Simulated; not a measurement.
# Pd3, revPBE: a self-consistent calculation at fixed positions

Program: an electronic-structure code (development build), plane waves with its own PAW datasets. The cell is a crystal's, with a point defect. It was generated, and needn't be a real material.

## Input

Lengths are in Å, energies in eV and positions fractional. Keys for the starting density, mixing and convergence are left out.

```yaml
crystal:
  lattice:
    - [-0.037336, 4.113902, 0.005212]
    - [4.090248, -0.037336, -0.005443]
    - [2.032052, 2.032924, -4.272828]
  atoms:
    - { symbol: Pd, position: [0.731848, 0.178702, 0.50136] }
    - { symbol: Pd, position: [0.350126, 0.721583, 0.469691] }
    - { symbol: Pd, position: [0.576331, 0.598694, 0.878842] }
kpoints:
  mp_grid: { grid: [5, 5, 4], shift: [0.0, 0.5, 0.5] }
magnetization:
  spin_polarized: false
scf:
  occupations: { method: gaussian, width: 0.0377 }
  lower_state_search: "off"
hamiltonian:
  pseudopotentials: { kind: paw }
  xc: revpbe
basis:
  ecutwfc: 420
```

## Result

- Free energy: -20931.8863 eV per cell, -6977.2954 eV per atom (its zero depends on the PAW datasets)
- Energy extrapolated to zero smearing: -20931.8833 eV per cell
- Valence electrons: 54
- k-points at the start of the run: 50
- Spin: not polarised

Electrons near each atom are the smooth valence density's integral over a sphere (radii in Å: Pd 1.40). The spheres may overlap, only waves up to 11 Å⁻¹ are summed, and the values aren't ionic charges.

| Atom | Electrons |
|---|---|
| Pd 1 | 17.24 |
| Pd 2 | 17.11 |
| Pd 3 | 17.21 |

Long-wave Fourier components of the smooth valence density, as its integral over the cell times exp(-iG·r), in electrons:

| h k l | d, Å | Re | Im |
|---|---|---|---|
| 0 0 1 | 4.273 | -18.0 | 7.36 |
| 1 0 0 | 3.710 | -21.2 | 8.63 |
| 1 0 1 | 3.703 | -5.66 | -4.92 |
| 0 1 1 | 3.693 | -14.0 | -2.27 |
| 0 1 0 | 3.685 | -7.36 | 8.86 |
| 1 -1 0 | 2.927 | -7.30 | 13.6 |
| 1 1 1 | 2.874 | -9.76 | -6.76 |
| 1 -1 -1 | 2.419 | 21.8 | -16.5 |
| 1 -1 1 | 2.411 | 22.5 | -1.20 |
| 1 1 2 | 2.385 | 25.9 | 7.99 |
| 1 1 0 | 2.385 | 20.5 | -7.40 |
| 1 0 -1 | 2.345 | 5.00 | 5.83 |
| 0 1 2 | 2.340 | -6.60 | -7.72 |
| 1 0 2 | 2.339 | -7.68 | -7.72 |

This state isn't known to be the ground state.
